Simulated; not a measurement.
# CmO, a composed functional: a self-consistent calculation at fixed positions

Program: an electronic-structure code (development build), plane waves with its own PAW datasets. The cell is strained, with displaced atoms. It was generated, and needn't be a real material.

## Input

Lengths are in Å, energies in eV and positions fractional. Keys for the starting density, mixing and convergence are left out.

```yaml
crystal:
  lattice:
    - [0.00687, 2.583509, 2.623048]
    - [2.564374, 0.020525, 2.609393]
    - [2.558859, 2.564339, 0.02604]
  atoms:
    - { symbol: Cm, position: [0.009146, 0.00819, 0.039118], spin: 7.0 }
    - { symbol: O, position: [0.49985, 0.498216, 0.47267] }
kpoints:
  mp_grid: { grid: [4, 4, 4], shift: [0, 0, 0] }
magnetization:
  spin_polarized: true
scf:
  occupations: { method: fermi_dirac }
hamiltonian:
  pseudopotentials: { kind: paw }
  xc: { preset: r2scan0, exx: 0.208 }
basis:
  ecutwfc: 500
```

## Result

The hybrid ran on the mesh above. Its free energy and density were then corrected to a 6×6×6 mesh, by adding the change that an r2SCAN run showed between the two meshes.

- Free energy: -16764.4838 eV per cell, -8382.2419 eV per atom (its zero depends on the PAW datasets)
- Valence electrons: 24
- k-points at the start of the run: 36
- Spin: collinear
- Total spin moment of the cell: about 7.7 μB

Electrons near each atom are the smooth valence density's integral over a sphere (radii in Å: Cm 1.40, O 0.95). The spheres may overlap, only waves up to 11 Å⁻¹ are summed, and the values aren't ionic charges. The spin moments are the program's own, from other spheres that don't overlap.

| Atom | Electrons | Spin moment, μB |
|---|---|---|
| Cm 1 | 15.36 | 6.60 |
| O 2 | 5.68 | 0.03 |

Long-wave Fourier components of the smooth valence density, as the integral over the cell of the density times exp(-iG·r), in electrons:

| h k l | d, Å | Re | Im |
|---|---|---|---|
| 1 1 1 | 2.993 | 4.50 | -4.14 |
| 1 0 0 | 2.983 | 5.00 | -0.56 |
| 0 1 0 | 2.962 | 4.95 | -0.54 |
| 0 0 1 | 2.954 | 4.71 | -3.06 |
| 1 1 0 | 2.603 | 12.2 | -0.83 |
| 1 0 1 | 2.563 | 11.6 | -1.68 |
| 0 1 1 | 2.558 | 11.6 | -1.59 |
| 2 1 1 | 1.841 | 6.89 | -1.36 |
| 1 2 1 | 1.829 | 6.80 | -1.29 |
| 1 0 -1 | 1.820 | 7.03 | 0.40 |
| 0 1 -1 | 1.813 | 6.96 | 0.44 |
| 1 1 2 | 1.811 | 6.12 | -1.61 |
| 1 -1 0 | 1.810 | 7.06 | -0.05 |
| 2 2 1 | 1.574 | 0.94 | -1.79 |

This state isn't known to be the ground state. The atoms' spin moments are those before the correction to the finer mesh. An open f shell has many self-consistent states, and a run often ends in a higher one.
